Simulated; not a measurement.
# CdBr2, PBEsol with spin-orbit coupling: a self-consistent calculation at fixed positions

Program: an electronic-structure code (development build), plane waves with its own PAW datasets. The cell is a known structure type with other elements put in, at an estimated volume. It was generated, and needn't be a real material.

## Input

Lengths are in Å, energies in eV and positions fractional. Keys for the starting density, mixing and convergence are left out.

```yaml
crystal:
  lattice:
    - [4.077445, 0.0, 0.0]
    - [-2.038723, 3.531172, 0.0]
    - [0.0, -2.354111, 6.494091]
  atoms:
    - { symbol: Cd, position: [0.0, 0.0, 0.0] }
    - { symbol: Br, position: [0.25, 0.5, 0.75] }
    - { symbol: Br, position: [0.75, 0.5, 0.25] }
kpoints:
  mp_grid: { grid: [5, 5, 3], shift: [0.0, 0.0, 0.5] }
magnetization:
  noncollinear: true
  spin_orbit: true
scf:
  occupations: { method: cold, width: 0.1019 }
hamiltonian:
  pseudopotentials: { kind: paw_fr }
  xc: pbesol
basis:
  ecutwfc: 420
```

## Result

- Free energy: -13662.8247 eV per cell, -4554.2749 eV per atom (its zero depends on the PAW datasets)
- Energy extrapolated to zero smearing: -13662.8247 eV per cell
- Valence electrons: 34
- k-points at the start of the run: 75 (the crystal's symmetry wasn't imposed)
- Spin: spinor wavefunctions, with every site's spin moment under 0.01 μB

Electrons near each atom are the smooth valence density's integral over a sphere (radii in Å: Cd 1.40, Br 1.40). The spheres may overlap, only waves up to 11 Å⁻¹ are summed, and the values aren't ionic charges.

| Atom | Electrons |
|---|---|
| Cd 1 | 18.51 |
| Br 2 | 6.01 |
| Br 3 | 6.01 |

Long-wave Fourier components of the smooth valence density, as its integral over the cell times exp(-iG·r), in electrons:

| h k l | d, Å | Re | Im |
|---|---|---|---|
| 0 0 1 | 6.494 | 18.0 | 0.00 |
| 1 -1 0 | 3.475 | 14.6 | 0.00 |
| 0 1 -1 | 3.475 | 14.6 | 0.00 |
| 1 0 0 | 3.475 | 14.6 | 0.00 |
| 0 1 0 | 3.320 | 7.51 | 0.00 |
| 1 -1 1 | 3.320 | 7.51 | 0.00 |
| 1 0 -1 | 3.320 | 7.51 | 0.00 |
| 0 0 2 | 3.247 | 7.61 | 0.00 |
| 1 -1 -1 | 2.859 | 18.1 | 0.00 |
| 1 0 1 | 2.859 | 18.1 | 0.00 |
| 0 1 -2 | 2.859 | 18.1 | 0.00 |
| 0 1 1 | 2.616 | 12.1 | 0.00 |
| 1 -1 2 | 2.616 | 12.1 | 0.00 |
| 1 0 -2 | 2.616 | 12.1 | 0.00 |

This state isn't known to be the ground state.
